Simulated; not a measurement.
# Na4Tl2Pb2, a composed functional: a self-consistent calculation at fixed positions

Program: an electronic-structure code (development build), plane waves with its own PAW datasets. The cell is a known structure type with other elements put in, at an estimated volume. It was generated, and needn't be a real material.

## Input

Lengths are in Å, energies in eV and positions fractional. Keys for the starting density, mixing and convergence are left out.

```yaml
crystal:
  lattice:
    - [5.215092, 0.0, 0.0]
    - [-2.607546, 4.516405, 0.0]
    - [0.0, 0.0, 10.567093]
  atoms:
    - { symbol: Na, position: [0.3333, 0.6667, 0.4184] }
    - { symbol: Na, position: [0.6666, 0.3333, 0.9184] }
    - { symbol: Na, position: [0.3333, 0.6667, 0.0816] }
    - { symbol: Na, position: [0.6667, 0.3334, 0.5816] }
    - { symbol: Tl, position: [0.0, 0.0, 0.25] }
    - { symbol: Tl, position: [0.0, 0.0, 0.75] }
    - { symbol: Pb, position: [0.3333, 0.6667, 0.75] }
    - { symbol: Pb, position: [0.6666, 0.3333, 0.25] }
kpoints:
  mp_grid: { grid: [3, 3, 1], shift: [0, 0, 0] }
magnetization:
  spin_polarized: false
scf:
  occupations: { method: gaussian, width: 0.0493 }
hamiltonian:
  pseudopotentials: { kind: paw }
  xc:
    exchange: pbe
    correlation: pbe
    exx: [{ coeff: 0.374, omega: 1.199 }, { coeff: 0.106 }]
basis:
  ecutwfc: 420
```

## Result

The hybrid ran on the mesh above. Its free energy and density were then corrected to a 4×4×2 mesh, by adding the change that a PBE run showed between the two meshes.

- Free energy: -52659.4106 eV per cell, -6582.4263 eV per atom (its zero depends on the PAW datasets)
- Valence electrons: 90
- k-points at the start of the run: 5
- Spin: not polarised

Electrons near each atom are the smooth valence density's integral over a sphere (radii in Å: Na 1.40, Tl 1.40, Pb 1.40). The spheres may overlap, only waves up to 11 Å⁻¹ are summed, and the values aren't ionic charges.

| Atom | Electrons |
|---|---|
| Na 1 | 8.22 |
| Na 2 | 8.22 |
| Na 3 | 8.22 |
| Na 4 | 8.22 |
| Tl 5 | 11.31 |
| Tl 6 | 11.31 |
| Pb 7 | 12.10 |
| Pb 8 | 12.10 |

Long-wave Fourier components of the smooth valence density, as its integral over the cell times exp(-iG·r), in electrons:

| h k l | d, Å | Re | Im |
|---|---|---|---|
| 0 0 2 | 5.284 | -27.1 | 0.00 |
| 0 1 0 | 4.516 | -6.35 | 0.00 |
| 1 0 0 | 4.516 | -6.38 | -0.01 |
| 1 -1 0 | 4.516 | -6.38 | -0.01 |
| 0 1 1 | 4.153 | -4.54 | 0.00 |
| 0 1 -1 | 4.153 | 4.55 | 0.00 |
| 1 0 1 | 4.153 | 4.50 | 0.00 |
| 1 0 -1 | 4.153 | -4.51 | -0.01 |
| 1 -1 1 | 4.153 | -4.51 | 0.00 |
| 1 -1 -1 | 4.153 | 4.51 | 0.00 |
| 0 1 2 | 3.433 | -14.5 | 0.00 |
| 0 1 -2 | 3.433 | -14.5 | 0.00 |
| 1 0 2 | 3.433 | -14.5 | 0.00 |
| 1 0 -2 | 3.433 | -14.5 | 0.01 |

This state isn't known to be the ground state.
